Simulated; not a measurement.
# FeIn, PBE: a self-consistent calculation at fixed positions

Program: an electronic-structure code (development build), plane waves with its own PAW datasets. The cell is a known structure type with other elements put in, then strained and with its atoms displaced. It was generated, and needn't be a real material.

## Input

Lengths are in Å, energies in eV and positions fractional. Keys for the starting density, mixing and convergence are left out.

```yaml
crystal:
  lattice:
    - [3.159921, -0.072509, 0.041686]
    - [-0.072509, 2.977449, -0.039174]
    - [0.041686, -0.039174, 3.14546]
  atoms:
    - { symbol: Fe, position: [0.955272, 0.030307, 0.961232] }
    - { symbol: In, position: [0.551217, 0.539473, 0.543616] }
kpoints:
  mp_grid: { grid: [6, 6, 6], shift: [0.5, 0.0, 0.0] }
magnetization:
  spin_polarized: false
scf:
  occupations: { method: fermi_dirac }
  lower_state_search: "off"
hamiltonian:
  pseudopotentials: { kind: paw }
  xc: pbe
basis:
  ecutwfc: 420
```

## Result

- Free energy: -10076.7439 eV per cell, -5038.3719 eV per atom (its zero depends on the PAW datasets)
- Energy extrapolated to zero smearing: -10076.6850 eV per cell
- Valence electrons: 29
- k-points at the start of the run: 108
- Spin: not polarised

Electrons near each atom are the smooth valence density's integral over a sphere (radii in Å: Fe 1.40, In 1.40). The spheres may overlap, only waves up to 11 Å⁻¹ are summed, and the values aren't ionic charges.

| Atom | Electrons |
|---|---|
| Fe 1 | 15.92 |
| In 2 | 11.93 |

Long-wave Fourier components of the smooth valence density, as its integral over the cell times exp(-iG·r), in electrons:

| h k l | d, Å | Re | Im |
|---|---|---|---|
| 1 0 0 | 3.156 | 3.88 | 5.83 |
| 0 0 1 | 3.144 | 3.88 | 5.02 |
| 0 1 0 | 2.974 | 3.95 | -0.31 |
| 1 0 1 | 2.256 | 12.7 | 1.59 |
| 1 -1 0 | 2.217 | 13.6 | 3.80 |
| 1 0 -1 | 2.200 | 14.6 | 0.09 |
| 0 1 -1 | 2.188 | 13.6 | -3.70 |
| 0 1 1 | 2.135 | 13.4 | -2.09 |
| 1 1 0 | 2.116 | 13.1 | -1.94 |
| 1 -1 1 | 1.844 | 1.92 | 6.51 |
| 1 -1 -1 | 1.782 | 3.41 | 0.90 |
| 1 1 -1 | 1.756 | 3.57 | 0.01 |
| 1 1 1 | 1.755 | 4.35 | 5.27 |
| 2 0 0 | 1.578 | 7.94 | 1.53 |

This state isn't known to be the ground state.
